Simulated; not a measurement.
# CB2TbNi2OsCd2O2, r2SCAN: a self-consistent calculation at fixed positions

Program: an electronic-structure code (development build), plane waves with its own PAW datasets. The cell is a stack of two films. It was generated, and needn't be a real material.

## Input

Lengths are in Å, energies in eV and positions fractional. Keys for the starting density, mixing and convergence are left out.

```yaml
crystal:
  lattice:
    - [3.903285, 0.011815, -0.01872]
    - [-0.01014, -3.349431, 0.026662]
    - [-0.052448, -0.087045, 11.154677]
  atoms:
    - { symbol: C, position: [0.734042, 0.642492, 0.173418] }
    - { symbol: B, position: [0.747082, 0.636728, 0.042458] }
    - { symbol: B, position: [0.722038, 0.640348, 0.303582] }
    - { symbol: Tb, position: [0.2449, 0.133388, 0.17286] }
    - { symbol: Ni, position: [0.235604, 0.609059, 0.395791] }
    - { symbol: Ni, position: [0.74333, 0.116266, 0.399228] }
    - { symbol: Os, position: [0.620269, 0.667855, 0.536233] }
    - { symbol: Cd, position: [0.121623, 0.163068, 0.741788] }
    - { symbol: Cd, position: [0.613887, 0.66068, 0.831124] }
    - { symbol: O, position: [0.616874, 0.156853, 0.678365] }
    - { symbol: O, position: [0.118096, 0.644769, 0.88219] }
kpoints:
  mp_grid: { grid: [5, 5, 2], shift: [0.0, 0.0, 0.0] }
magnetization:
  spin_polarized: false
scf:
  occupations: { method: fermi_dirac }
  lower_state_search: standard
hamiltonian:
  pseudopotentials: { kind: paw }
  xc: r2scan
basis:
  ecutwfc: 500
```

## Result

- Free energy: -51270.2540 eV per cell, -4660.9322 eV per atom (its zero depends on the PAW datasets)
- Energy extrapolated to zero smearing: -51270.0976 eV per cell
- Valence electrons: 133
- k-points at the start of the run: 26
- Spin: not polarised

Electrons near each atom are the smooth valence density's integral over a sphere (radii in Å: C 1.06, B 1.15, Tb 1.40, Ni 1.38, Os 1.40, Cd 1.40, O 0.95). The spheres may overlap, only waves up to 11 Å⁻¹ are summed, and the values aren't ionic charges.

| Atom | Electrons |
|---|---|
| C 1 | 4.33 |
| B 2 | 2.95 |
| B 3 | 3.53 |
| Tb 4 | 16.84 |
| Ni 5 | 18.13 |
| Ni 6 | 18.53 |
| Os 7 | 14.93 |
| Cd 8 | 19.08 |
| Cd 9 | 19.20 |
| O 10 | 5.72 |
| O 11 | 5.68 |

Long-wave Fourier components of the smooth valence density, as its integral over the cell times exp(-iG·r), in electrons:

| h k l | d, Å | Re | Im |
|---|---|---|---|
| 0 0 1 | 11.153 | -20.8 | 4.80 |
| 0 0 2 | 5.577 | -19.0 | 24.4 |
| 1 0 0 | 3.903 | -8.20 | 0.12 |
| 0 0 3 | 3.718 | -22.4 | -32.0 |
| 1 0 -1 | 3.695 | 13.2 | -7.79 |
| 1 0 1 | 3.673 | -2.48 | -11.5 |
| 0 1 0 | 3.349 | -1.21 | 3.19 |
| 0 1 1 | 3.222 | -4.28 | -3.61 |
| 1 0 -2 | 3.212 | 0.11 | 15.2 |
| 0 1 -1 | 3.194 | 4.22 | 4.69 |
| 1 0 2 | 3.184 | -16.4 | 14.1 |
| 0 1 2 | 2.891 | -30.7 | 3.09 |
| 0 1 -2 | 2.851 | 6.82 | 32.5 |
| 0 0 4 | 2.788 | -19.0 | 13.7 |

This state isn't known to be the ground state.
